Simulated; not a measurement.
# P6Sr2, r2SCAN: a self-consistent calculation at fixed positions

Program: an electronic-structure code (development build), plane waves with its own PAW datasets. The cell is strained, with displaced atoms. It was generated, and needn't be a real material.

## Input

Lengths are in Å, energies in eV and positions fractional. Keys for the starting density, mixing and convergence are left out.

```yaml
crystal:
  lattice:
    - [4.524521, 3.52202, 0.038494]
    - [4.55693, -3.562928, 0.115537]
    - [2.14799, 0.045113, -5.234663]
  atoms:
    - { symbol: P, position: [0.011937, 0.013257, 0.681109] }
    - { symbol: P, position: [0.98968, 0.98631, 0.312807] }
    - { symbol: Sr, position: [0.34211, 0.33576, 0.848874] }
    - { symbol: Sr, position: [0.656933, 0.660514, 0.15504] }
    - { symbol: P, position: [0.406881, 0.885001, 0.678313] }
    - { symbol: P, position: [0.114771, 0.607541, 0.321895] }
    - { symbol: P, position: [0.610504, 0.120758, 0.322728] }
    - { symbol: P, position: [0.872476, 0.400783, 0.682231] }
kpoints:
  mp_grid: { grid: [4, 4, 4], shift: [0.0, 0.0, 0.5] }
magnetization:
  spin_polarized: false
scf:
  occupations: { method: gaussian, width: 0.285 }
  lower_state_search: "off"
hamiltonian:
  pseudopotentials: { kind: paw }
  xc: r2scan
basis:
  ecutwfc: 500
```

## Result

- Free energy: -11671.1960 eV per cell, -1458.8995 eV per atom (its zero depends on the PAW datasets)
- Energy extrapolated to zero smearing: -11671.1870 eV per cell
- Valence electrons: 50
- k-points at the start of the run: 32
- Spin: not polarised

Electrons near each atom are the smooth valence density's integral over a sphere (radii in Å: P 1.39, Sr 1.40). The spheres may overlap, only waves up to 11 Å⁻¹ are summed, and the values aren't ionic charges.

| Atom | Electrons |
|---|---|
| P 1 | 4.89 |
| P 2 | 5.06 |
| Sr 3 | 8.08 |
| Sr 4 | 8.08 |
| P 5 | 4.72 |
| P 6 | 4.77 |
| P 7 | 4.81 |
| P 8 | 4.70 |

Long-wave Fourier components of the smooth valence density, as the integral over the cell of the density times exp(-iG·r), in electrons:

| h k l | d, Å | Re | Im |
|---|---|---|---|
| 0 1 0 | 5.475 | -1.03 | -0.03 |
| 1 0 0 | 5.388 | -1.57 | 0.48 |
| 0 0 1 | 5.269 | -0.62 | -0.11 |
| 1 0 1 | 4.344 | 2.63 | -0.55 |
| 0 1 1 | 4.296 | 3.09 | -0.13 |
| 1 1 0 | 4.230 | -1.61 | -0.03 |
| 1 1 1 | 4.108 | -2.61 | -0.48 |
| 1 -1 0 | 3.542 | 6.09 | -0.28 |
| 0 1 -1 | 3.439 | -12.4 | -0.22 |
| 1 0 -1 | 3.372 | -11.8 | 0.02 |
| 1 -1 1 | 2.969 | 7.09 | -0.09 |
| 1 -1 -1 | 2.911 | 6.43 | 0.07 |
| 1 1 -1 | 2.833 | -2.83 | 0.27 |
| 1 2 1 | 2.750 | 4.53 | -0.04 |

This state isn't known to be the ground state.
